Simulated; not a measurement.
# NSnCa3, Hartree-Fock: a self-consistent calculation at fixed positions

Program: an electronic-structure code (development build), plane waves with its own PAW datasets. The cell is a known structure type with other elements put in, at an estimated volume. It was generated, and needn't be a real material.

## Input

Lengths are in Å, energies in eV and positions fractional. Keys for the starting density, mixing and convergence are left out.

```yaml
crystal:
  lattice:
    - [4.931884, 0.0, 0.0]
    - [0.0, 4.931884, 0.0]
    - [0.0, 0.0, 4.931884]
  atoms:
    - { symbol: "N", position: [0.5, 0.5, 0.5] }
    - { symbol: Sn, position: [0.0, 0.0, 0.0] }
    - { symbol: Ca, position: [0.0, 0.5, 0.5] }
    - { symbol: Ca, position: [0.5, 0.0, 0.5] }
    - { symbol: Ca, position: [0.5, 0.5, 0.0] }
kpoints:
  mp_grid: { grid: [2, 2, 2], shift: [0, 0, 0] }
magnetization:
  spin_polarized: false
scf:
  occupations: { method: fermi_dirac }
hamiltonian:
  pseudopotentials: { kind: paw }
  xc: hf
basis:
  ecutwfc: 420
```

## Result

The hybrid ran on the mesh above. Its free energy and density were then corrected to a 4×4×4 mesh, by adding the change that a PBE run showed between the two meshes.

- Free energy: -11742.1684 eV per cell, -2348.4337 eV per atom (its zero depends on the PAW datasets)
- Valence electrons: 49
- k-points at the start of the run: 4
- Spin: not polarised

Electrons near each atom are the smooth valence density's integral over a sphere (radii in Å: N 1.02, Sn 1.40, Ca 1.40). The spheres may overlap, only waves up to 11 Å⁻¹ are summed, and the values aren't ionic charges.

| Atom | Electrons |
|---|---|
| N 1 | 4.85 |
| Sn 2 | 12.26 |
| Ca 3 | 8.40 |
| Ca 4 | 8.40 |
| Ca 5 | 8.40 |

Long-wave Fourier components of the smooth valence density, as its integral over the cell times exp(-iG·r), in electrons:

| h k l | d, Å | Re | Im |
|---|---|---|---|
| 0 0 1 | 4.932 | -1.09 | 0.00 |
| 0 1 0 | 4.932 | -1.09 | 0.00 |
| 1 0 0 | 4.932 | -1.09 | 0.00 |
| 0 1 1 | 3.487 | 7.15 | 0.00 |
| 0 1 -1 | 3.487 | 7.15 | 0.00 |
| 1 0 1 | 3.487 | 7.15 | 0.00 |
| 1 0 -1 | 3.487 | 7.15 | 0.00 |
| 1 1 0 | 3.487 | 7.15 | 0.00 |
| 1 -1 0 | 3.487 | 7.15 | 0.00 |
| 1 1 1 | 2.847 | 20.2 | 0.00 |
| 1 1 -1 | 2.847 | 20.2 | 0.00 |
| 1 -1 1 | 2.847 | 20.2 | 0.00 |
| 1 -1 -1 | 2.847 | 20.2 | 0.00 |
| 0 0 2 | 2.466 | 23.6 | 0.00 |

This state isn't known to be the ground state.
